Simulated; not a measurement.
# Pd3Cu3Nd3, PBE: a self-consistent calculation at fixed positions

Program: an electronic-structure code (development build), plane waves with its own PAW datasets. The cell is a known structure type with other elements put in, then strained and with its atoms displaced. It was generated, and needn't be a real material.

## Input

Lengths are in Å, energies in eV and positions fractional. Keys for the starting density, mixing and convergence are left out.

```yaml
crystal:
  lattice:
    - [3.438669, 6.268657, -0.055565]
    - [-3.507319, 6.308293, -0.390593]
    - [0.167385, -0.128696, 3.551766]
  atoms:
    - { symbol: Pd, position: [0.999468, 0.004448, 0.503762] }
    - { symbol: Cu, position: [0.242645, 0.760684, 0.999947] }
    - { symbol: Cu, position: [0.757522, 0.002837, 0.99998] }
    - { symbol: Cu, position: [0.993826, 0.246038, 0.990017] }
    - { symbol: Nd, position: [0.590571, 0.411106, 0.491316] }
    - { symbol: Nd, position: [0.411102, 0.000379, 0.502353] }
    - { symbol: Nd, position: [0.996712, 0.570142, 0.517784] }
    - { symbol: Pd, position: [0.335359, 0.330981, 0.995349] }
    - { symbol: Pd, position: [0.669526, 0.666676, 0.976206] }
kpoints:
  mp_grid: { grid: [3, 3, 5], shift: [0.5, 0.0, 0.0] }
magnetization:
  spin_polarized: false
scf:
  occupations: { method: fermi_dirac }
  lower_state_search: "off"
hamiltonian:
  pseudopotentials: { kind: paw }
  xc: pbe
basis:
  ecutwfc: 420
```

## Result

- Free energy: -62784.8124 eV per cell, -6976.0903 eV per atom (its zero depends on the PAW datasets)
- Energy extrapolated to zero smearing: -62784.0014 eV per cell
- Valence electrons: 153
- k-points at the start of the run: 23
- Spin: not polarised

Electrons near each atom are the smooth valence density's integral over a sphere (radii in Å: Pd 1.40, Cu 1.40, Nd 1.40). The spheres may overlap, only waves up to 11 Å⁻¹ are summed, and the values aren't ionic charges.

| Atom | Electrons |
|---|---|
| Pd 1 | 17.63 |
| Cu 2 | 18.71 |
| Cu 3 | 18.70 |
| Cu 4 | 18.82 |
| Nd 5 | 11.77 |
| Nd 6 | 11.80 |
| Nd 7 | 11.79 |
| Pd 8 | 17.63 |
| Pd 9 | 17.68 |

Long-wave Fourier components of the smooth valence density, as its integral over the cell times exp(-iG·r), in electrons:

| h k l | d, Å | Re | Im |
|---|---|---|---|
| 1 1 0 | 6.276 | 11.0 | -2.14 |
| 0 1 0 | 6.077 | 11.0 | -2.12 |
| 1 0 0 | 6.046 | 11.6 | 1.32 |
| 1 2 0 | 3.591 | 18.1 | 14.7 |
| 2 1 0 | 3.571 | 15.3 | -15.8 |
| 0 0 1 | 3.533 | 36.0 | 4.20 |
| 1 -1 0 | 3.461 | 13.4 | 14.5 |
| 0 1 -1 | 3.223 | -1.79 | 1.71 |
| 1 1 -1 | 3.176 | -4.27 | 3.11 |
| 2 2 0 | 3.138 | 0.41 | -0.10 |
| 1 0 1 | 3.117 | -4.05 | 1.54 |
| 0 2 0 | 3.039 | -1.01 | 0.67 |
| 2 0 0 | 3.023 | -2.36 | 1.83 |
| 1 1 1 | 2.989 | -0.21 | -0.74 |

This state isn't known to be the ground state.
